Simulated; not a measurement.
# Te2Li2S2, PBE: a self-consistent calculation at fixed positions

Program: an electronic-structure code (development build), plane waves with its own PAW datasets. The cell is a known structure type with other elements put in, at an estimated volume. It was generated, and needn't be a real material.

## Input

Lengths are in Å, energies in eV and positions fractional. Keys for the starting density, mixing and convergence are left out.

```yaml
crystal:
  lattice:
    - [2.596865, 4.497898, 0.0]
    - [-2.596865, 4.497898, 0.0]
    - [0.0, 0.0, 8.52974]
  atoms:
    - { symbol: Te, position: [0.0, 0.0, 0.0] }
    - { symbol: Te, position: [0.0, 0.0, 0.5] }
    - { symbol: Li, position: [0.6667, 0.6666, 0.25] }
    - { symbol: Li, position: [0.3334, 0.3333, 0.75] }
    - { symbol: S, position: [0.3333, 0.3334, 0.25] }
    - { symbol: S, position: [0.6666, 0.6667, 0.75] }
kpoints:
  mp_grid: { grid: [4, 4, 2], shift: [0.0, 0.0, 0.5] }
magnetization:
  spin_polarized: false
scf:
  occupations: { method: fermi_dirac }
  lower_state_search: "off"
hamiltonian:
  pseudopotentials: { kind: paw }
  xc: pbe
basis:
  ecutwfc: 420
```

## Result

- Free energy: -16171.8522 eV per cell, -2695.3087 eV per atom (its zero depends on the PAW datasets)
- Energy extrapolated to zero smearing: -16171.7318 eV per cell
- Valence electrons: 50
- k-points at the start of the run: 7
- Spin: not polarised

Electrons near each atom are the smooth valence density's integral over a sphere (radii in Å: Te 1.40, Li 1.40, S 1.32). The spheres may overlap, only waves up to 11 Å⁻¹ are summed, and the values aren't ionic charges.

| Atom | Electrons |
|---|---|
| Te 1 | 13.79 |
| Te 2 | 13.79 |
| Li 3 | 2.21 |
| Li 4 | 2.21 |
| S 5 | 4.88 |
| S 6 | 4.88 |

Long-wave Fourier components of the smooth valence density, as its integral over the cell times exp(-iG·r), in electrons:

| h k l | d, Å | Re | Im |
|---|---|---|---|
| 0 1 0 | 4.498 | 18.1 | 0.00 |
| 1 0 0 | 4.498 | 18.1 | 0.00 |
| 1 1 0 | 4.498 | 18.1 | 0.00 |
| 0 0 2 | 4.265 | 11.6 | 0.00 |
| 0 1 1 | 3.979 | -3.07 | 0.00 |
| 0 1 -1 | 3.979 | 3.07 | 0.00 |
| 1 0 1 | 3.979 | -3.07 | 0.00 |
| 1 0 -1 | 3.979 | 3.07 | 0.00 |
| 1 1 1 | 3.979 | 3.07 | 0.00 |
| 1 1 -1 | 3.979 | -3.07 | 0.00 |
| 0 1 2 | 3.095 | 23.6 | 0.00 |
| 0 1 -2 | 3.095 | 23.6 | 0.00 |
| 1 0 2 | 3.095 | 23.6 | 0.00 |
| 1 0 -2 | 3.095 | 23.6 | 0.00 |

This state isn't known to be the ground state.
